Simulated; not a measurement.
# Se4TiZr, PBE: a self-consistent calculation at fixed positions

Program: an electronic-structure code (development build), plane waves with its own PAW datasets. The cell is disordered. It was generated, and needn't be a real material.

## Input

Lengths are in Å, energies in eV and positions fractional. Keys for the starting density, mixing and convergence are left out.

```yaml
crystal:
  lattice:
    - [5.109337, -0.672483, -1.232352]
    - [0.084471, 6.058152, -0.859739]
    - [0.225379, -1.700396, 5.204405]
  atoms:
    - { symbol: Se, position: [0.005728, 0.559438, 0.162149] }
    - { symbol: Se, position: [0.241144, 0.026276, 0.287882] }
    - { symbol: Ti, position: [0.83427, 0.337707, 0.521594] }
    - { symbol: Se, position: [0.694682, 0.8238, 0.963991] }
    - { symbol: Se, position: [0.661018, 0.8288, 0.461831] }
    - { symbol: Zr, position: [0.444143, 0.260317, 0.929932] }
kpoints:
  mp_grid: { grid: [4, 4, 4], shift: [0.0, 0.0, 0.0] }
magnetization:
  spin_polarized: false
scf:
  occupations: { method: fermi_dirac }
  lower_state_search: "off"
hamiltonian:
  pseudopotentials: { kind: paw }
  xc: pbe
basis:
  ecutwfc: 420
```

## Result

- Free energy: -28559.6040 eV per cell, -4759.9340 eV per atom (its zero depends on the PAW datasets)
- Energy extrapolated to zero smearing: -28559.4852 eV per cell
- Valence electrons: 88
- k-points at the start of the run: 36
- Spin: not polarised

Electrons near each atom are the smooth valence density's integral over a sphere (radii in Å: Se 1.40, Ti 1.40, Zr 1.40). The spheres may overlap, only waves up to 11 Å⁻¹ are summed, and the values aren't ionic charges.

| Atom | Electrons |
|---|---|
| Se 1 | 14.90 |
| Se 2 | 14.85 |
| Ti 3 | 10.38 |
| Se 4 | 14.86 |
| Se 5 | 14.86 |
| Zr 6 | 9.68 |

Long-wave Fourier components of the smooth valence density, as its integral over the cell times exp(-iG·r), in electrons:

| h k l | d, Å | Re | Im |
|---|---|---|---|
| 0 1 0 | 5.424 | 7.86 | 9.85 |
| 1 0 0 | 5.178 | -1.00 | 15.7 |
| 0 1 -1 | 4.880 | -12.6 | 6.87 |
| 0 0 1 | 4.824 | 2.38 | -20.0 |
| 1 -1 0 | 4.086 | 0.10 | -3.61 |
| 1 0 -1 | 3.939 | 10.7 | 7.48 |
| 1 1 -1 | 3.655 | -1.14 | 10.1 |
| 1 1 0 | 3.478 | -33.7 | -6.96 |
| 1 -1 1 | 3.456 | -5.36 | 1.16 |
| 1 0 1 | 3.226 | -12.7 | -16.6 |
| 0 2 -1 | 3.029 | 9.98 | 10.8 |
| 0 1 1 | 2.989 | 0.19 | 0.97 |
| 1 -1 -1 | 2.863 | 15.3 | -11.9 |
| 0 2 0 | 2.712 | -2.95 | 13.0 |

This state isn't known to be the ground state.
